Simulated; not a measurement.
# O, r2SCAN: a self-consistent calculation at fixed positions

Program: an electronic-structure code (development build), plane waves with its own PAW datasets. The system is an isolated atom, molecule or cluster in a periodic box.

## Input

Lengths are in Å, energies in eV and positions fractional. Keys for the starting density, mixing and convergence are left out.

```yaml
crystal:
  lattice:
    - [9.275963, 0.0, 0.0]
    - [0.0, 9.716472, 0.0]
    - [0.0, 0.0, 9.221352]
  atoms:
    - { symbol: O, position: [0.40115, 0.337517, 0.395696] }
kpoints:
  mp_grid: { grid: [1, 1, 1], shift: [0.0, 0.0, 0.0] }
magnetization:
  spin_polarized: false
scf:
  occupations: { method: fermi_dirac }
  lower_state_search: "off"
hamiltonian:
  pseudopotentials: { kind: paw }
  xc: r2scan
basis:
  ecutwfc: 500
```

## Result

- Free energy: -560.6442 eV per cell, -560.6442 eV per atom (its zero depends on the PAW datasets)
- Energy extrapolated to zero smearing: -560.4533 eV per cell
- Valence electrons: 6
- k-points at the start of the run: 1
- Spin: not polarised

Electrons near each atom are the smooth valence density's integral over a sphere (radii in Å: O 0.95). The spheres may overlap, only waves up to 11 Å⁻¹ are summed, and the values aren't ionic charges.

| Atom | Electrons |
|---|---|
| O 1 | 5.02 |

Long-wave Fourier components of the smooth valence density, as its integral over the cell times exp(-iG·r), in electrons:

| h k l | d, Å | Re | Im |
|---|---|---|---|
| 0 1 0 | 9.716 | -3.02 | -4.93 |
| 1 0 0 | 9.276 | -4.68 | -3.35 |
| 0 0 1 | 9.221 | -4.57 | -3.51 |
| 1 1 0 | 6.709 | -0.40 | 5.54 |
| 1 -1 0 | 6.709 | 5.12 | -2.16 |
| 0 1 1 | 6.689 | -0.58 | 5.52 |
| 0 1 -1 | 6.689 | 5.19 | 1.98 |
| 1 0 1 | 6.540 | 1.61 | 5.30 |
| 1 0 -1 | 6.540 | 5.53 | -0.19 |
| 1 1 1 | 5.425 | 3.54 | -3.99 |
| 1 1 -1 | 5.425 | -2.94 | -4.45 |
| 1 -1 1 | 5.425 | -5.17 | -1.35 |
| 1 -1 -1 | 5.425 | -2.63 | 4.64 |
| 0 2 0 | 4.858 | -2.36 | 4.63 |

This state isn't known to be the ground state.
